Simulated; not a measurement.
# Pt4Hg2Se6, r2SCAN: a self-consistent calculation at fixed positions

Program: an electronic-structure code (development build), plane waves with its own PAW datasets. The cell is strained, with displaced atoms. It was generated, and needn't be a real material.

## Input

Lengths are in Å, energies in eV and positions fractional. Keys for the starting density, mixing and convergence are left out.

```yaml
crystal:
  lattice:
    - [7.232286, -0.205137, 0.006391]
    - [-0.205137, 7.603327, -0.043001]
    - [0.004606, -0.030991, 5.277365]
  atoms:
    - { symbol: Pt, position: [0.993639, 0.994471, 0.99912] }
    - { symbol: Pt, position: [0.508098, 0.997076, 0.996587] }
    - { symbol: Pt, position: [0.006991, 0.493283, 0.999694] }
    - { symbol: Pt, position: [0.504189, 0.504203, 0.003698] }
    - { symbol: Hg, position: [0.334865, 0.67111, 0.347123] }
    - { symbol: Hg, position: [0.671074, 0.325328, 0.658959] }
    - { symbol: Se, position: [0.812928, 0.189174, 0.2414] }
    - { symbol: Se, position: [0.822118, 0.640769, 0.254496] }
    - { symbol: Se, position: [0.360946, 0.181381, 0.252586] }
    - { symbol: Se, position: [0.177376, 0.820887, 0.753329] }
    - { symbol: Se, position: [0.639343, 0.810376, 0.739971] }
    - { symbol: Se, position: [0.175562, 0.35074, 0.74533] }
kpoints:
  mp_grid: { grid: [3, 3, 4], shift: [0.0, 0.0, 0.0] }
magnetization:
  spin_polarized: false
scf:
  occupations: { method: gaussian, width: 0.021 }
  lower_state_search: "off"
hamiltonian:
  pseudopotentials: { kind: paw }
  xc: r2scan
basis:
  ecutwfc: 500
```

## Result

- Free energy: -110667.0912 eV per cell, -9222.2576 eV per atom (its zero depends on the PAW datasets)
- Energy extrapolated to zero smearing: -110667.0902 eV per cell
- Valence electrons: 208
- k-points at the start of the run: 19
- Spin: not polarised

Electrons near each atom are the smooth valence density's integral over a sphere (radii in Å: Pt 1.40, Hg 1.40, Se 1.40). The spheres may overlap, only waves up to 11 Å⁻¹ are summed, and the values aren't ionic charges.

| Atom | Electrons |
|---|---|
| Pt 1 | 16.92 |
| Pt 2 | 17.17 |
| Pt 3 | 17.27 |
| Pt 4 | 16.80 |
| Hg 5 | 18.56 |
| Hg 6 | 18.55 |
| Se 7 | 14.98 |
| Se 8 | 15.09 |
| Se 9 | 15.04 |
| Se 10 | 15.01 |
| Se 11 | 15.11 |
| Se 12 | 15.22 |

Long-wave Fourier components of the smooth valence density, as the integral over the cell of the density times exp(-iG·r), in electrons:

| h k l | d, Å | Re | Im |
|---|---|---|---|
| 0 1 0 | 7.594 | -11.6 | -0.13 |
| 1 0 0 | 7.224 | -11.6 | 2.01 |
| 1 -1 0 | 5.385 | -12.0 | 1.23 |
| 0 0 1 | 5.277 | 40.7 | 0.42 |
| 1 1 0 | 5.095 | 7.59 | -1.02 |
| 0 1 -1 | 4.357 | 12.6 | -2.23 |
| 0 1 1 | 4.311 | 4.48 | 0.68 |
| 1 0 1 | 4.264 | 13.5 | 2.54 |
| 1 0 -1 | 4.259 | 4.90 | -0.09 |
| 0 2 0 | 3.797 | -4.49 | 1.25 |
| 1 -1 1 | 3.786 | 2.08 | 1.97 |
| 1 -1 -1 | 3.752 | 12.6 | 0.38 |
| 1 1 -1 | 3.678 | -14.6 | 1.21 |
| 1 1 1 | 3.653 | -12.3 | 0.89 |

This state isn't known to be the ground state.
